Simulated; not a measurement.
# NbBr, r2SCAN: a self-consistent calculation at fixed positions

Program: an electronic-structure code (development build), plane waves with its own PAW datasets. The cell is a known structure type with other elements put in, at an estimated volume. It was generated, and needn't be a real material.

## Input

Lengths are in Å, energies in eV and positions fractional. Keys for the starting density, mixing and convergence are left out.

```yaml
crystal:
  lattice:
    - [0.0, 2.745322, 2.745322]
    - [2.745322, 0.0, 2.745322]
    - [2.745322, 2.745322, 0.0]
  atoms:
    - { symbol: Nb, position: [0.0, 0.0, 0.0] }
    - { symbol: Br, position: [0.5, 0.5, 0.5] }
kpoints:
  mp_grid: { grid: [6, 6, 6], shift: [0.0, 0.0, 0.0] }
magnetization:
  spin_polarized: false
scf:
  occupations: { method: fermi_dirac }
  lower_state_search: "off"
hamiltonian:
  pseudopotentials: { kind: paw }
  xc: r2scan
basis:
  ecutwfc: 500
```

## Result

- Free energy: -7354.5552 eV per cell, -3677.2776 eV per atom (its zero depends on the PAW datasets)
- Energy extrapolated to zero smearing: -7354.5096 eV per cell
- Valence electrons: 20
- k-points at the start of the run: 16
- Spin: not polarised

Electrons near each atom are the smooth valence density's integral over a sphere (radii in Å: Nb 1.40, Br 1.40). The spheres may overlap, only waves up to 11 Å⁻¹ are summed, and the values aren't ionic charges.

| Atom | Electrons |
|---|---|
| Nb 1 | 11.27 |
| Br 2 | 6.38 |

Long-wave Fourier components of the smooth valence density, as its integral over the cell times exp(-iG·r), in electrons:

| h k l | d, Å | Re | Im |
|---|---|---|---|
| 0 0 1 | 3.170 | 4.13 | 0.00 |
| 0 1 0 | 3.170 | 4.13 | 0.00 |
| 1 0 0 | 3.170 | 4.13 | 0.00 |
| 1 1 1 | 3.170 | 4.13 | 0.00 |
| 0 1 1 | 2.745 | 8.44 | 0.00 |
| 1 0 1 | 2.745 | 8.44 | 0.00 |
| 1 1 0 | 2.745 | 8.44 | 0.00 |
| 0 1 -1 | 1.941 | 4.20 | 0.00 |
| 1 0 -1 | 1.941 | 4.20 | 0.00 |
| 1 1 2 | 1.941 | 4.20 | 0.00 |
| 1 -1 0 | 1.941 | 4.20 | 0.00 |
| 1 2 1 | 1.941 | 4.20 | 0.00 |
| 2 1 1 | 1.941 | 4.20 | 0.00 |
| 0 1 2 | 1.655 | 2.35 | 0.00 |

This state isn't known to be the ground state.
